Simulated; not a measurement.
# NaN2Rh, a composed functional: a self-consistent calculation at fixed positions

Program: an electronic-structure code (development build), plane waves with its own PAW datasets. The cell is a known structure type with other elements put in, at an estimated volume. It was generated, and needn't be a real material.

## Input

Lengths are in Å, energies in eV and positions fractional. Keys for the starting density, mixing and convergence are left out.

```yaml
crystal:
  lattice:
    - [3.10169221, 0.0, 0.0]
    - [-1.55084561, 2.68614635, 0.0]
    - [0.0, -1.7907606, 5.18350364]
  atoms:
    - { symbol: Na, position: [0.0, 0.0, 0.0] }
    - { symbol: "N", position: [0.234, 0.468, 0.702] }
    - { symbol: "N", position: [0.766, 0.532, 0.298] }
    - { symbol: Rh, position: [0.5, 0.0, 0.5] }
kpoints:
  mp_grid: { grid: [7, 7, 4], shift: [0.0, 0.0, 0.0] }
magnetization:
  spin_polarized: false
scf:
  occupations: { method: methfessel_paxton, width: 0.1347 }
  lower_state_search: "off"
hamiltonian:
  pseudopotentials: { kind: paw }
  xc: { exchange: rpw86, correlation: lda }
basis:
  ecutwfc: 420
```

## Result

- Free energy: -8792.3567 eV per cell, -2198.0892 eV per atom (its zero depends on the PAW datasets)
- Energy extrapolated to zero smearing: -8792.3560 eV per cell
- Valence electrons: 36
- k-points at the start of the run: 60
- Spin: not polarised

Electrons near each atom are the smooth valence density's integral over a sphere (radii in Å: Na 1.40, N 1.02, Rh 1.40). The spheres may overlap, only waves up to 11 Å⁻¹ are summed, and the values aren't ionic charges.

| Atom | Electrons |
|---|---|
| Na 1 | 8.61 |
| N 2 | 4.87 |
| N 3 | 4.87 |
| Rh 4 | 16.67 |

Long-wave Fourier components of the smooth valence density, as its integral over the cell times exp(-iG·r), in electrons:

| h k l | d, Å | Re | Im |
|---|---|---|---|
| 0 0 1 | 5.184 | -8.91 | 0.00 |
| 0 1 -1 | 2.647 | -2.57 | 0.00 |
| 1 0 0 | 2.647 | -2.57 | 0.00 |
| 1 -1 0 | 2.647 | -2.57 | 0.00 |
| 0 0 2 | 2.592 | 10.5 | 0.00 |
| 0 1 0 | 2.539 | 9.48 | 0.00 |
| 1 0 -1 | 2.539 | 9.48 | 0.00 |
| 1 -1 1 | 2.539 | 9.48 | 0.00 |
| 0 1 -2 | 2.210 | 18.0 | 0.00 |
| 1 0 1 | 2.210 | 18.0 | 0.00 |
| 1 -1 -1 | 2.210 | 18.0 | 0.00 |
| 0 1 1 | 2.033 | 0.55 | 0.00 |
| 1 0 -2 | 2.033 | 0.55 | 0.00 |
| 1 -1 2 | 2.033 | 0.55 | 0.00 |

This state isn't known to be the ground state.
